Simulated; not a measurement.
# Tb4Sb4, PBE: a self-consistent calculation at fixed positions

Program: an electronic-structure code (development build), plane waves with its own PAW datasets. The cell is strained, with displaced atoms. It was generated, and needn't be a real material.

## Input

Lengths are in Å, energies in eV and positions fractional. Keys for the starting density, mixing and convergence are left out.

```yaml
crystal:
  lattice:
    - [-6.099044, -0.002943, 0.024947]
    - [-0.024947, -0.001618, 6.052024]
    - [3.064938, 5.955878, -3.040103]
  atoms:
    - { symbol: Tb, position: [0.020999, 0.011074, 0.013761] }
    - { symbol: Tb, position: [0.496293, 0.497852, 0.00114] }
    - { symbol: Tb, position: [0.747859, 0.238674, 0.492549] }
    - { symbol: Tb, position: [0.237272, 0.753565, 0.506979] }
    - { symbol: Sb, position: [0.743403, 0.76044, 0.486726] }
    - { symbol: Sb, position: [0.23784, 0.262667, 0.511727] }
    - { symbol: Sb, position: [0.027594, 0.510996, 0.018126] }
    - { symbol: Sb, position: [0.486426, 0.002978, 0.955334] }
kpoints:
  mp_grid: { grid: [4, 4, 3], shift: [0.0, 0.5, 0.5] }
magnetization:
  spin_polarized: false
scf:
  occupations: { method: fermi_dirac }
  lower_state_search: "off"
hamiltonian:
  pseudopotentials: { kind: paw }
  xc: pbe
basis:
  ecutwfc: 420
```

## Result

- Free energy: -65699.7922 eV per cell, -8212.4740 eV per atom (its zero depends on the PAW datasets)
- Energy extrapolated to zero smearing: -65698.1619 eV per cell
- Valence electrons: 136
- k-points at the start of the run: 24
- Spin: not polarised

Electrons near each atom are the smooth valence density's integral over a sphere (radii in Å: Tb 1.40, Sb 1.40). The spheres may overlap, only waves up to 11 Å⁻¹ are summed, and the values aren't ionic charges.

| Atom | Electrons |
|---|---|
| Tb 1 | 16.89 |
| Tb 2 | 16.97 |
| Tb 3 | 16.88 |
| Tb 4 | 17.03 |
| Sb 5 | 13.34 |
| Sb 6 | 13.36 |
| Sb 7 | 13.33 |
| Sb 8 | 13.39 |

Long-wave Fourier components of the smooth valence density, as its integral over the cell times exp(-iG·r), in electrons:

| h k l | d, Å | Re | Im |
|---|---|---|---|
| 0 0 1 | 5.954 | -0.55 | 0.42 |
| 1 0 -1 | 5.430 | -4.73 | 0.27 |
| 1 0 0 | 5.426 | 1.22 | -5.67 |
| 0 1 -1 | 5.396 | -2.40 | -4.23 |
| 0 1 0 | 5.394 | 1.28 | -0.61 |
| 1 1 -1 | 4.314 | 0.23 | 0.43 |
| 1 -1 0 | 4.278 | -0.01 | 1.60 |
| 1 1 -2 | 3.495 | 12.8 | 7.48 |
| 1 1 0 | 3.491 | 11.5 | 1.75 |
| 1 -1 -1 | 3.475 | 11.7 | 0.21 |
| 1 -1 1 | 3.474 | 12.5 | -5.61 |
| 1 0 -2 | 3.328 | 7.55 | 5.33 |
| 1 0 1 | 3.325 | 1.45 | -9.10 |
| 0 1 -2 | 3.320 | 0.28 | -6.20 |

This state isn't known to be the ground state.
